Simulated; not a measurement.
# VBi, a composed functional: a self-consistent calculation at fixed positions

Program: an electronic-structure code (development build), plane waves with its own PAW datasets. The cell is a known structure type with other elements put in, at an estimated volume. It was generated, and needn't be a real material.

## Input

Lengths are in Å, energies in eV and positions fractional. Keys for the starting density, mixing and convergence are left out.

```yaml
crystal:
  lattice:
    - [3.57262624, 0.0, 0.0]
    - [0.0, 3.57262624, 0.0]
    - [0.0, 0.0, 3.57262624]
  atoms:
    - { symbol: V, position: [0.5, 0.5, 0.5], spin: 2.0 }
    - { symbol: Bi, position: [0.0, 0.0, 0.0] }
kpoints:
  mp_grid: { grid: [5, 5, 5], shift: [0, 0, 0] }
magnetization:
  spin_polarized: true
scf:
  occupations: { method: methfessel_paxton, width: 0.0719 }
hamiltonian:
  pseudopotentials: { kind: paw }
  xc: { preset: r2scan0, exx: 0.365 }
basis:
  ecutwfc: 500
```

## Result

- Free energy: -15321.9118 eV per cell, -7660.9559 eV per atom (its zero depends on the PAW datasets)
- Energy extrapolated to zero smearing: -15321.9117 eV per cell
- Valence electrons: 28
- k-points at the start of the run: 10
- Spin: collinear
- Total spin moment of the cell: about 3.2 μB

Electrons near each atom are the smooth valence density's integral over a sphere (radii in Å: V 1.40, Bi 1.40). The spheres may overlap, only waves up to 11 Å⁻¹ are summed, and the values aren't ionic charges. The spin moments are the program's own, from other spheres that don't overlap.

| Atom | Electrons | Spin moment, μB |
|---|---|---|
| V 1 | 11.71 | 2.92 |
| Bi 2 | 13.00 | 0.01 |

Long-wave Fourier components of the smooth valence density, as its integral over the cell times exp(-iG·r), in electrons:

| h k l | d, Å | Re | Im |
|---|---|---|---|
| 0 0 1 | 3.573 | 0.12 | 0.00 |
| 0 1 0 | 3.573 | 0.12 | 0.00 |
| 1 0 0 | 3.573 | 0.12 | 0.00 |
| 0 1 1 | 2.526 | 13.7 | 0.00 |
| 0 1 -1 | 2.526 | 13.6 | 0.00 |
| 1 0 1 | 2.526 | 13.7 | 0.00 |
| 1 0 -1 | 2.526 | 13.7 | 0.00 |
| 1 1 0 | 2.526 | 13.7 | 0.00 |
| 1 -1 0 | 2.526 | 13.7 | 0.00 |
| 1 1 1 | 2.063 | -1.48 | 0.00 |
| 1 1 -1 | 2.063 | -1.43 | 0.00 |
| 1 -1 1 | 2.063 | -1.43 | 0.00 |
| 1 -1 -1 | 2.063 | -1.48 | 0.00 |
| 0 0 2 | 1.786 | 8.56 | 0.00 |

This state isn't known to be the ground state.
